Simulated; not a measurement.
# Mg2V4O8, r2SCAN: a self-consistent calculation at fixed positions

Program: an electronic-structure code (development build), plane waves with its own PAW datasets. The cell matches entry 9009793 of the Crystallography Open Database, at 0.987 times its volume per atom.

## Input

Lengths are in Å, energies in eV and positions fractional. Keys for the starting density, mixing and convergence are left out.

```yaml
crystal:
  lattice:
    - [0.0, 4.17800798, 4.17800798]
    - [4.17800798, 0.0, 4.17800798]
    - [4.17800798, 4.17800798, 0.0]
  atoms:
    - { symbol: Mg, position: [0.0, 0.0, 0.0] }
    - { symbol: Mg, position: [0.25, 0.25, 0.25] }
    - { symbol: V, position: [0.625, 0.625, 0.625] }
    - { symbol: V, position: [0.125, 0.625, 0.625] }
    - { symbol: V, position: [0.625, 0.625, 0.125] }
    - { symbol: V, position: [0.625, 0.125, 0.625] }
    - { symbol: O, position: [0.389, 0.389, 0.389] }
    - { symbol: O, position: [0.417, 0.861, 0.861] }
    - { symbol: O, position: [0.389, 0.389, 0.833] }
    - { symbol: O, position: [0.861, 0.417, 0.861] }
    - { symbol: O, position: [0.833, 0.389, 0.389] }
    - { symbol: O, position: [0.861, 0.861, 0.861] }
    - { symbol: O, position: [0.389, 0.833, 0.389] }
    - { symbol: O, position: [0.861, 0.861, 0.417] }
kpoints:
  mp_grid: { grid: [4, 4, 4], shift: [0.0, 0.0, 0.0] }
magnetization:
  spin_polarized: false
scf:
  occupations: { method: fermi_dirac }
  lower_state_search: "off"
hamiltonian:
  pseudopotentials: { kind: paw }
  xc: r2scan
basis:
  ecutwfc: 500
```

## Result

- Free energy: -20083.8486 eV per cell, -1434.5606 eV per atom (its zero depends on the PAW datasets)
- Energy extrapolated to zero smearing: -20083.5749 eV per cell
- Valence electrons: 120
- k-points at the start of the run: 8
- Spin: not polarised

Electrons near each atom are the smooth valence density's integral over a sphere (radii in Å: Mg 1.40, V 1.40, O 0.95). The spheres may overlap, only waves up to 11 Å⁻¹ are summed, and the values aren't ionic charges.

| Atom | Electrons |
|---|---|
| Mg 1 | 9.54 |
| Mg 2 | 9.54 |
| V 3 | 13.13 |
| V 4 | 13.13 |
| V 5 | 13.13 |
| V 6 | 13.13 |
| O 7 | 5.83 |
| O 8 | 5.83 |
| O 9 | 5.83 |
| O 10 | 5.83 |
| O 11 | 5.83 |
| O 12 | 5.83 |
| O 13 | 5.83 |
| O 14 | 5.83 |

Long-wave Fourier components of the smooth valence density, as its integral over the cell times exp(-iG·r), in electrons:

| h k l | d, Å | Re | Im |
|---|---|---|---|
| 0 0 1 | 4.824 | -10.6 | 10.6 |
| 0 1 0 | 4.824 | -10.6 | 10.6 |
| 1 0 0 | 4.824 | -10.6 | 10.6 |
| 1 1 1 | 4.824 | -10.6 | -10.6 |
| 0 1 -1 | 2.954 | 15.1 | 0.00 |
| 1 0 -1 | 2.954 | 15.1 | 0.00 |
| 1 1 2 | 2.954 | 15.1 | 0.00 |
| 1 2 1 | 2.954 | 15.1 | 0.00 |
| 1 -1 0 | 2.954 | 15.1 | 0.00 |
| 2 1 1 | 2.954 | 15.1 | 0.00 |
| 0 1 2 | 2.519 | 15.8 | 15.8 |
| 0 2 1 | 2.519 | 15.8 | 15.8 |
| 1 0 2 | 2.519 | 15.8 | 15.8 |
| 1 1 -1 | 2.519 | 15.8 | -15.8 |

This state isn't known to be the ground state.
